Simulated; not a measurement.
# Gd4Er4Ge8, r2SCAN: a self-consistent calculation at fixed positions

Program: an electronic-structure code (development build), plane waves with its own PAW datasets. The cell is a known structure type with other elements put in, at an estimated volume. It was generated, and needn't be a real material.

## Input

Lengths are in Å, energies in eV and positions fractional. Keys for the starting density, mixing and convergence are left out.

```yaml
crystal:
  lattice:
    - [0.0, 0.0, 9.06287]
    - [4.470751, 0.0, 0.0]
    - [2.235375, 8.474861, -4.531435]
  atoms:
    - { symbol: Gd, position: [0.4006, 0.3534, 0.2932] }
    - { symbol: Gd, position: [0.1074, 0.6466, 0.7068] }
    - { symbol: Gd, position: [0.5994, 0.6466, 0.7068] }
    - { symbol: Gd, position: [0.8926, 0.3534, 0.2932] }
    - { symbol: Er, position: [0.6866, 0.8134, 0.3732] }
    - { symbol: Er, position: [0.3134, 0.1866, 0.6268] }
    - { symbol: Ge, position: [0.5848, 0.4152, 0.1696] }
    - { symbol: Ge, position: [0.4152, 0.5848, 0.8304] }
    - { symbol: Ge, position: [0.0753, 0.4247, 0.1506] }
    - { symbol: Ge, position: [0.9247, 0.5753, 0.8494] }
    - { symbol: Er, position: [0.2595, 0.0, 0.0] }
    - { symbol: Er, position: [0.7405, 0.0, 0.0] }
    - { symbol: Ge, position: [0.6324, 0.2091, 0.5818] }
    - { symbol: Ge, position: [0.0506, 0.7909, 0.4182] }
    - { symbol: Ge, position: [0.3676, 0.7909, 0.4182] }
    - { symbol: Ge, position: [0.9494, 0.2091, 0.5818] }
kpoints:
  mp_grid: { grid: [3, 4, 2], shift: [0.0, 0.5, 0.0] }
magnetization:
  spin_polarized: false
scf:
  occupations: { method: gaussian, width: 0.0225 }
  lower_state_search: standard
hamiltonian:
  pseudopotentials: { kind: paw }
  xc: r2scan
basis:
  ecutwfc: 500
```

## Result

- Free energy: -120161.4596 eV per cell, -7510.0912 eV per atom (its zero depends on the PAW datasets)
- Energy extrapolated to zero smearing: -120161.4393 eV per cell
- Valence electrons: 272
- k-points at the start of the run: 12
- Spin: not polarised

Electrons near each atom are the smooth valence density's integral over a sphere (radii in Å: Gd 1.40, Er 1.40, Ge 1.40). The spheres may overlap, only waves up to 11 Å⁻¹ are summed, and the values aren't ionic charges.

| Atom | Electrons |
|---|---|
| Gd 1 | 16.43 |
| Gd 2 | 16.43 |
| Gd 3 | 16.43 |
| Gd 4 | 16.43 |
| Er 5 | 20.12 |
| Er 6 | 20.12 |
| Ge 7 | 13.37 |
| Ge 8 | 13.37 |
| Ge 9 | 13.05 |
| Ge 10 | 13.05 |
| Er 11 | 19.89 |
| Er 12 | 19.89 |
| Ge 13 | 13.23 |
| Ge 14 | 13.23 |
| Ge 15 | 13.23 |
| Ge 16 | 13.23 |

Long-wave Fourier components of the smooth valence density, as its integral over the cell times exp(-iG·r), in electrons:

| h k l | d, Å | Re | Im |
|---|---|---|---|
| 0 0 1 | 8.475 | -23.3 | 0.00 |
| 1 0 0 | 7.992 | -11.3 | 0.00 |
| 1 0 -1 | 7.992 | -11.3 | 0.00 |
| 1 0 1 | 4.795 | 19.3 | 0.00 |
| 1 0 -2 | 4.795 | 19.3 | 0.00 |
| 2 0 -1 | 4.531 | -27.2 | 0.00 |
| 0 1 0 | 4.323 | -12.8 | 0.00 |
| 0 1 1 | 4.323 | -12.8 | 0.00 |
| 0 0 2 | 4.237 | -8.00 | 0.00 |
| 1 1 0 | 4.009 | -10.2 | 0.00 |
| 1 -1 -1 | 4.009 | -10.2 | 0.00 |
| 2 0 0 | 3.996 | -3.43 | 0.00 |
| 2 0 -2 | 3.996 | -3.44 | 0.00 |
| 1 1 1 | 3.624 | -1.98 | 0.00 |

This state isn't known to be the ground state.
